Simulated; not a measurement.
# Cu4Au2Ho2Y2Zn4, a composed functional: a self-consistent calculation at fixed positions

Program: an electronic-structure code (development build), plane waves with its own PAW datasets. The cell is a stack of two films. It was generated, and needn't be a real material.

## Input

Lengths are in Å, energies in eV and positions fractional. Keys for the starting density, mixing and convergence are left out.

```yaml
crystal:
  lattice:
    - [4.66757, 0.039167, -0.003986]
    - [0.039167, 4.762501, -0.059196]
    - [-0.011868, -0.17623, 13.889915]
  atoms:
    - { symbol: Cu, position: [0.350792, 0.959391, 0.053752] }
    - { symbol: Cu, position: [0.859035, 0.45309, 0.282484] }
    - { symbol: Cu, position: [0.865983, 0.462195, 0.058951] }
    - { symbol: Cu, position: [0.361677, 0.949872, 0.285729] }
    - { symbol: Au, position: [0.86973, 0.961667, 0.172253] }
    - { symbol: Au, position: [0.364313, 0.465014, 0.399886] }
    - { symbol: Ho, position: [0.366164, 0.461583, 0.167488] }
    - { symbol: Ho, position: [0.859507, 0.941061, 0.398017] }
    - { symbol: "Y", position: [0.320519, 0.130389, 0.551248] }
    - { symbol: "Y", position: [0.832179, 0.646493, 0.803878] }
    - { symbol: Zn, position: [0.302151, 0.635409, 0.676173] }
    - { symbol: Zn, position: [0.815533, 0.153425, 0.923828] }
    - { symbol: Zn, position: [0.818199, 0.153583, 0.680636] }
    - { symbol: Zn, position: [0.305746, 0.64151, 0.924078] }
kpoints:
  mp_grid: { grid: [4, 4, 2], shift: [0.0, 0.5, 0.0] }
magnetization:
  spin_polarized: false
scf:
  occupations: { method: fermi_dirac }
  lower_state_search: standard
hamiltonian:
  pseudopotentials: { kind: paw }
  xc: { exchange: r2scan, correlation: pbe }
basis:
  ecutwfc: 500
```

## Result

- Free energy: -96514.6444 eV per cell, -6893.9032 eV per atom (its zero depends on the PAW datasets)
- Energy extrapolated to zero smearing: -96514.1531 eV per cell
- Valence electrons: 226
- k-points at the start of the run: 16
- Spin: not polarised

Electrons near each atom are the smooth valence density's integral over a sphere (radii in Å: Cu 1.40, Au 1.40, Ho 1.40, Y 1.40, Zn 1.40). The spheres may overlap, only waves up to 11 Å⁻¹ are summed, and the values aren't ionic charges.

| Atom | Electrons |
|---|---|
| Cu 1 | 18.36 |
| Cu 2 | 18.46 |
| Cu 3 | 18.39 |
| Cu 4 | 18.46 |
| Au 5 | 17.80 |
| Au 6 | 17.87 |
| Ho 7 | 18.91 |
| Ho 8 | 18.90 |
| Y 9 | 8.87 |
| Y 10 | 8.86 |
| Zn 11 | 11.13 |
| Zn 12 | 11.11 |
| Zn 13 | 11.13 |
| Zn 14 | 11.16 |

Long-wave Fourier components of the smooth valence density, as its integral over the cell times exp(-iG·r), in electrons:

| h k l | d, Å | Re | Im |
|---|---|---|---|
| 0 0 1 | 13.887 | 18.8 | -61.6 |
| 0 0 2 | 6.943 | -14.9 | -3.47 |
| 0 1 0 | 4.761 | -1.89 | 2.32 |
| 1 0 0 | 4.667 | 2.93 | -1.60 |
| 0 0 3 | 4.629 | 26.7 | -13.1 |
| 0 1 -1 | 4.539 | -6.84 | 7.11 |
| 0 1 1 | 4.469 | -9.18 | 2.08 |
| 1 0 -1 | 4.426 | 7.99 | 2.63 |
| 1 0 1 | 4.422 | 1.28 | 8.75 |
| 0 1 -2 | 3.973 | 17.2 | -5.86 |
| 0 1 2 | 3.881 | -1.82 | -7.43 |
| 1 0 -2 | 3.876 | 5.30 | -14.4 |
| 1 0 2 | 3.871 | -15.0 | -7.31 |
| 0 0 4 | 3.472 | -17.4 | 10.1 |

This state isn't known to be the ground state.
